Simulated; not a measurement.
# Ca2Cu2O4, PBE +U: a self-consistent calculation at fixed positions

Program: an electronic-structure code (development build), plane waves with its own PAW datasets. The cell matches entry 1525980 of the Crystallography Open Database, at 0.989 times its volume per atom.

## Input

Lengths are in Å, energies in eV and positions fractional. Keys for the starting density, mixing and convergence are left out.

```yaml
crystal:
  lattice:
    - [3.88291915, 3.88291915, 0.0]
    - [0.0, 3.88291915, 3.19939784]
    - [3.88291915, 0.0, 3.19939784]
  atoms:
    - { symbol: Ca, position: [0.25, 0.25, 0.25] }
    - { symbol: Ca, position: [0.75, 0.75, 0.75] }
    - { symbol: Cu, position: [0.0, 0.0, 0.0] }
    - { symbol: Cu, position: [0.5, 0.5, 0.5] }
    - { symbol: O, position: [0.25, 0.25, 0.75] }
    - { symbol: O, position: [0.75, 0.75, 0.25] }
    - { symbol: O, position: [0.25, 0.75, 0.25] }
    - { symbol: O, position: [0.75, 0.25, 0.75] }
kpoints:
  mp_grid: { grid: [4, 4, 4], shift: [0.0, 0.5, 0.5] }
magnetization:
  spin_polarized: true
scf:
  occupations: { method: fermi_dirac }
hamiltonian:
  pseudopotentials: { kind: paw }
  xc: pbe
  hubbard:
    projectors: all-electron-ortho-atomic
    sites: [{ species: Cu, l: d, u: 6.09, j: 0.8 }]
basis:
  ecutwfc: 420
```

## Result

- Free energy: -19155.9052 eV per cell, -2394.4881 eV per atom (its zero depends on the PAW datasets)
- Energy extrapolated to zero smearing: -19155.8979 eV per cell
- Valence electrons: 82
- k-points at the start of the run: 32 (the crystal's symmetry wasn't imposed)
- Spin: collinear
- Total spin moment of the cell: about 0.0 μB

Electrons near each atom are the smooth valence density's integral over a sphere (radii in Å: Ca 1.40, Cu 1.40, O 0.95). The spheres may overlap, only waves up to 11 Å⁻¹ are summed, and the values aren't ionic charges. The spin moments are the program's own, from other spheres that don't overlap.

| Atom | Electrons | Spin moment, μB |
|---|---|---|
| Ca 1 | 8.60 | 0.00 |
| Ca 2 | 8.60 | 0.00 |
| Cu 3 | 19.13 | 0.47 |
| Cu 4 | 19.13 | -0.47 |
| O 5 | 5.69 | 0.00 |
| O 6 | 5.69 | 0.00 |
| O 7 | 5.69 | 0.00 |
| O 8 | 5.69 | 0.00 |

Long-wave Fourier components of the smooth valence density, as its integral over the cell times exp(-iG·r), in electrons:

| h k l | d, Å | Re | Im |
|---|---|---|---|
| 1 1 0 | 3.883 | 18.1 | 0.00 |
| 1 0 1 | 3.883 | 18.1 | 0.00 |
| 0 1 1 | 3.199 | 36.6 | 0.00 |
| 0 1 -1 | 2.746 | 21.2 | 0.00 |
| 2 1 1 | 2.746 | 21.2 | 0.00 |
| 1 2 1 | 2.469 | 35.5 | 0.00 |
| 1 -1 0 | 2.469 | 35.5 | 0.00 |
| 1 0 -1 | 2.469 | 35.5 | 0.00 |
| 1 1 2 | 2.469 | 35.5 | 0.00 |
| 0 2 0 | 2.084 | 3.19 | 0.00 |
| 2 0 0 | 2.084 | 3.19 | 0.00 |
| 2 2 2 | 2.084 | 3.19 | 0.00 |
| 0 0 2 | 2.084 | 3.19 | 0.00 |
| 2 2 0 | 1.942 | 40.7 | 0.00 |

This state isn't known to be the ground state.
